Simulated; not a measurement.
# Li8Zn4Si4, a composed functional: a self-consistent calculation at fixed positions

Program: an electronic-structure code (development build), plane waves with its own PAW datasets. The cell is a slab in vacuum. It was generated, and needn't be a real material.

## Input

Lengths are in Å, energies in eV and positions fractional. Keys for the starting density, mixing and convergence are left out.

```yaml
crystal:
  lattice:
    - [16.468753, 0.0, 0.0]
    - [0.046466, 4.2444, 0.0]
    - [0.0, 0.0, 16.2148]
  atoms:
    - { symbol: Li, position: [0.044822, 0.243608, 0.036417] }
    - { symbol: Li, position: [0.953852, 0.221961, 0.189394] }
    - { symbol: Zn, position: [0.381719, 0.742925, 0.11294] }
    - { symbol: Zn, position: [0.615241, 0.729774, 0.111201] }
    - { symbol: Li, position: [0.541334, 0.253483, 0.038865] }
    - { symbol: Li, position: [0.452118, 0.237385, 0.188875] }
    - { symbol: Zn, position: [0.13539, 0.747409, 0.114207] }
    - { symbol: Zn, position: [0.861929, 0.722047, 0.11607] }
    - { symbol: Si, position: [0.871119, 0.249532, 0.037045] }
    - { symbol: Si, position: [0.123443, 0.240615, 0.187434] }
    - { symbol: Li, position: [0.704846, 0.236206, 0.035683] }
    - { symbol: Li, position: [0.288216, 0.256405, 0.190803] }
    - { symbol: Li, position: [0.207058, 0.253254, 0.035979] }
    - { symbol: Li, position: [0.787213, 0.255211, 0.188409] }
    - { symbol: Si, position: [0.371602, 0.243247, 0.036129] }
    - { symbol: Si, position: [0.622477, 0.254579, 0.183199] }
kpoints:
  mp_grid: { grid: [2, 4, 1], shift: [0.5, 0.5, 0.0] }
magnetization:
  spin_polarized: false
scf:
  occupations: { method: fermi_dirac }
  lower_state_search: "off"
hamiltonian:
  pseudopotentials: { kind: paw }
  xc: { exchange: b88, correlation: none }
basis:
  ecutwfc: 420
```

## Result

- Free energy: -17273.3219 eV per cell, -1079.5826 eV per atom (its zero depends on the PAW datasets)
- Energy extrapolated to zero smearing: -17273.2154 eV per cell
- Valence electrons: 88
- k-points at the start of the run: 4
- Spin: not polarised

Electrons near each atom are the smooth valence density's integral over a sphere (radii in Å: Li 1.40, Zn 1.40, Si 1.40). The spheres may overlap, only waves up to 11 Å⁻¹ are summed, and the values aren't ionic charges.

| Atom | Electrons |
|---|---|
| Li 1 | 2.47 |
| Li 2 | 2.48 |
| Zn 3 | 11.22 |
| Zn 4 | 11.27 |
| Li 5 | 2.58 |
| Li 6 | 2.55 |
| Zn 7 | 11.24 |
| Zn 8 | 11.22 |
| Si 9 | 3.07 |
| Si 10 | 3.12 |
| Li 11 | 2.52 |
| Li 12 | 2.49 |
| Li 13 | 2.57 |
| Li 14 | 2.57 |
| Si 15 | 3.08 |
| Si 16 | 3.14 |

Long-wave Fourier components of the smooth valence density, as the integral over the cell of the density times exp(-iG·r), in electrons:

| h k l | d, Å | Re | Im |
|---|---|---|---|
| 1 0 0 | 16.468 | -2.21 | -0.14 |
| 0 0 1 | 16.215 | 62.0 | -53.3 |
| 1 0 1 | 11.554 | -2.00 | 1.13 |
| 1 0 -1 | 11.554 | -1.84 | -1.19 |
| 2 0 0 | 8.234 | -1.41 | -0.16 |
| 0 0 2 | 8.107 | 9.78 | -65.3 |
| 2 0 1 | 7.342 | -2.17 | 1.52 |
| 2 0 -1 | 7.342 | 0.12 | -0.13 |
| 1 0 2 | 7.274 | -0.91 | 2.11 |
| 1 0 -2 | 7.274 | -1.07 | -2.01 |
| 2 0 2 | 5.777 | -0.67 | 2.12 |
| 2 0 -2 | 5.777 | 0.34 | 0.04 |
| 3 0 0 | 5.489 | -5.46 | -0.18 |
| 0 0 3 | 5.405 | -25.5 | -40.0 |

This state isn't known to be the ground state.
